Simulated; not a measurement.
# Nb3Mn3Sn3, HSE06: a self-consistent calculation at fixed positions

Program: an electronic-structure code (development build), plane waves with its own PAW datasets. The cell is a known structure type with other elements put in, at an estimated volume. It was generated, and needn't be a real material.

## Input

Lengths are in Å, energies in eV and positions fractional. Keys for the starting density, mixing and convergence are left out.

```yaml
crystal:
  lattice:
    - [6.951866, 0.0, 0.0]
    - [-3.475933, 6.020496, 0.0]
    - [0.0, 0.0, 3.859667]
  atoms:
    - { symbol: Nb, position: [0.582, 0.0, 0.5] }
    - { symbol: Nb, position: [0.418, 0.418, 0.5] }
    - { symbol: Nb, position: [0.0, 0.582, 0.5] }
    - { symbol: Mn, position: [0.252, 0.0, 0.0] }
    - { symbol: Mn, position: [0.748, 0.748, 0.0] }
    - { symbol: Mn, position: [0.0, 0.252, 0.0] }
    - { symbol: Sn, position: [0.3333, 0.6667, 0.0] }
    - { symbol: Sn, position: [0.6667, 0.3333, 0.0] }
    - { symbol: Sn, position: [0.0, 0.0, 0.5] }
kpoints:
  mp_grid: { grid: [2, 2, 3], shift: [0, 0, 0] }
magnetization:
  spin_polarized: false
scf:
  occupations: { method: fermi_dirac }
hamiltonian:
  pseudopotentials: { kind: paw }
  xc: hse06
basis:
  ecutwfc: 420
```

## Result

The hybrid ran on the mesh above. Its free energy and density were then corrected to a 3×3×5 mesh, by adding the change that a PBE run showed between the two meshes.

- Free energy: -43434.0732 eV per cell, -4826.0081 eV per atom (its zero depends on the PAW datasets)
- Valence electrons: 126
- k-points at the start of the run: 6
- Spin: not polarised

Electrons near each atom are the smooth valence density's integral over a sphere (radii in Å: Nb 1.40, Mn 1.40, Sn 1.40). The spheres may overlap, only waves up to 11 Å⁻¹ are summed, and the values aren't ionic charges.

| Atom | Electrons |
|---|---|
| Nb 1 | 11.09 |
| Nb 2 | 11.09 |
| Nb 3 | 11.09 |
| Mn 4 | 14.52 |
| Mn 5 | 14.52 |
| Mn 6 | 14.52 |
| Sn 7 | 12.70 |
| Sn 8 | 12.70 |
| Sn 9 | 12.66 |

Long-wave Fourier components of the smooth valence density, as its integral over the cell times exp(-iG·r), in electrons:

| h k l | d, Å | Re | Im |
|---|---|---|---|
| 0 1 0 | 6.021 | 5.24 | 0.00 |
| 1 0 0 | 6.021 | 5.24 | 0.00 |
| 1 -1 0 | 6.021 | 5.22 | 0.00 |
| 0 0 1 | 3.860 | 20.2 | 0.00 |
| 1 1 0 | 3.476 | 6.39 | -8.61 |
| 1 -2 0 | 3.476 | 6.39 | -8.61 |
| 2 -1 0 | 3.476 | 6.39 | 8.61 |
| 0 1 1 | 3.249 | -1.37 | 0.00 |
| 0 1 -1 | 3.249 | -1.37 | 0.00 |
| 1 0 1 | 3.249 | -1.37 | 0.00 |
| 1 0 -1 | 3.249 | -1.37 | 0.00 |
| 1 -1 1 | 3.249 | -1.38 | 0.00 |
| 1 -1 -1 | 3.249 | -1.38 | 0.00 |
| 0 2 0 | 3.010 | 3.13 | 0.00 |

This state isn't known to be the ground state.
